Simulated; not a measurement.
# SmAl2Si2, PBE: a self-consistent calculation at fixed positions

Program: an electronic-structure code (development build), plane waves with its own PAW datasets. The cell is disordered. It was generated, and needn't be a real material.

## Input

Lengths are in Å, energies in eV and positions fractional. Keys for the starting density, mixing and convergence are left out.

```yaml
crystal:
  lattice:
    - [5.477369, 0.172814, 0.179656]
    - [0.436061, 4.308452, 0.20061]
    - [-0.254939, 0.178146, 4.92632]
  atoms:
    - { symbol: Sm, position: [0.657005, 0.328874, 0.597757] }
    - { symbol: Al, position: [0.756624, 0.862946, 0.134572] }
    - { symbol: Al, position: [0.345976, 0.614249, 0.075353] }
    - { symbol: Si, position: [0.121021, 0.675514, 0.534222] }
    - { symbol: Si, position: [0.112571, 0.163139, 0.978216] }
kpoints:
  mp_grid: { grid: [4, 4, 4], shift: [0.5, 0.5, 0.0] }
magnetization:
  spin_polarized: false
scf:
  occupations: { method: fermi_dirac }
  lower_state_search: "off"
hamiltonian:
  pseudopotentials: { kind: paw }
  xc: pbe
basis:
  ecutwfc: 420
```

## Result

- Free energy: -10586.2651 eV per cell, -2117.2530 eV per atom (its zero depends on the PAW datasets)
- Energy extrapolated to zero smearing: -10585.8604 eV per cell
- Valence electrons: 30
- k-points at the start of the run: 32
- Spin: not polarised

Electrons near each atom are the smooth valence density's integral over a sphere (radii in Å: Sm 1.40, Al 1.40, Si 1.40). The spheres may overlap, only waves up to 11 Å⁻¹ are summed, and the values aren't ionic charges.

| Atom | Electrons |
|---|---|
| Sm 1 | 13.69 |
| Al 2 | 1.97 |
| Al 3 | 2.14 |
| Si 4 | 3.02 |
| Si 5 | 3.13 |

Long-wave Fourier components of the smooth valence density, as the integral over the cell of the density times exp(-iG·r), in electrons:

| h k l | d, Å | Re | Im |
|---|---|---|---|
| 1 0 0 | 5.432 | -3.97 | 7.34 |
| 0 0 1 | 4.920 | -7.42 | 5.94 |
| 0 1 0 | 4.283 | -5.45 | -8.03 |
| 1 0 -1 | 3.699 | 8.44 | -4.48 |
| 1 1 0 | 3.608 | 10.6 | 1.60 |
| 1 0 1 | 3.596 | -0.01 | -9.40 |
| 0 1 1 | 3.366 | 10.4 | 2.45 |
| 1 -1 0 | 3.162 | -3.81 | -6.95 |
| 0 1 -1 | 3.109 | -0.44 | 7.52 |
| 1 1 1 | 2.979 | -7.45 | 2.78 |
| 1 1 -1 | 2.845 | -6.62 | -6.85 |
| 1 -1 -1 | 2.756 | 0.28 | 8.98 |
| 2 0 0 | 2.716 | -3.33 | -8.22 |
| 1 -1 1 | 2.573 | 7.79 | 3.69 |

This state isn't known to be the ground state. Spin polarisation was switched off, and a magnetic state may lie much lower.
